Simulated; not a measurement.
# Ni2Er3As4, PBE: a self-consistent calculation at fixed positions

Program: an electronic-structure code (development build), plane waves with its own PAW datasets. The cell is a crystal's, with a point defect. It was generated, and needn't be a real material.

## Input

Lengths are in Å, energies in eV and positions fractional. Keys for the starting density, mixing and convergence are left out.

```yaml
crystal:
  lattice:
    - [4.116632, 0.036995, -0.02908]
    - [-2.026277, 3.443425, 0.019534]
    - [-0.09785, 0.019403, 13.839925]
  atoms:
    - { symbol: Ni, position: [0.045801, 0.063257, 0.245577] }
    - { symbol: Ni, position: [0.016818, 0.999005, 0.732788] }
    - { symbol: Er, position: [0.31779, 0.590681, 0.613996] }
    - { symbol: Er, position: [0.336506, 0.653248, 0.890009] }
    - { symbol: Er, position: [0.682315, 0.338408, 0.390541] }
    - { symbol: As, position: [0.045182, 0.080238, 0.990895] }
    - { symbol: As, position: [0.980618, 0.965355, 0.504824] }
    - { symbol: As, position: [0.295187, 0.675979, 0.259126] }
    - { symbol: As, position: [0.680712, 0.30933, 0.75055] }
kpoints:
  mp_grid: { grid: [5, 5, 2], shift: [0.5, 0.0, 0.5] }
magnetization:
  spin_polarized: false
scf:
  occupations: { method: fermi_dirac }
  lower_state_search: "off"
hamiltonian:
  pseudopotentials: { kind: paw }
  xc: pbe
basis:
  ecutwfc: 420
```

## Result

- Free energy: -67367.3186 eV per cell, -7485.2576 eV per atom (its zero depends on the PAW datasets)
- Energy extrapolated to zero smearing: -67366.5105 eV per cell
- Valence electrons: 162
- k-points at the start of the run: 25
- Spin: not polarised

Electrons near each atom are the smooth valence density's integral over a sphere (radii in Å: Ni 1.38, Er 1.40, As 1.40). The spheres may overlap, only waves up to 11 Å⁻¹ are summed, and the values aren't ionic charges.

| Atom | Electrons |
|---|---|
| Ni 1 | 17.74 |
| Ni 2 | 17.86 |
| Er 3 | 20.15 |
| Er 4 | 20.15 |
| Er 5 | 20.07 |
| As 6 | 14.01 |
| As 7 | 14.32 |
| As 8 | 14.34 |
| As 9 | 14.36 |

Long-wave Fourier components of the smooth valence density, as its integral over the cell times exp(-iG·r), in electrons:

| h k l | d, Å | Re | Im |
|---|---|---|---|
| 0 0 1 | 13.839 | -18.4 | 15.3 |
| 0 0 2 | 6.919 | -23.0 | 17.2 |
| 0 0 3 | 4.613 | 15.2 | 18.8 |
| 1 0 0 | 3.567 | 21.1 | -21.8 |
| 1 -1 0 | 3.510 | 17.4 | 17.9 |
| 1 0 -1 | 3.463 | -2.17 | -8.91 |
| 0 1 0 | 3.462 | 8.54 | -0.93 |
| 0 0 4 | 3.460 | 26.2 | 13.7 |
| 1 0 1 | 3.445 | 6.47 | -19.8 |
| 1 -1 -1 | 3.413 | 11.8 | 11.2 |
| 1 -1 1 | 3.391 | -6.84 | 13.9 |
| 0 1 1 | 3.360 | -0.54 | -0.83 |
| 0 1 -1 | 3.356 | 15.0 | 11.5 |
| 1 0 -2 | 3.184 | 10.6 | 13.7 |

This state isn't known to be the ground state.
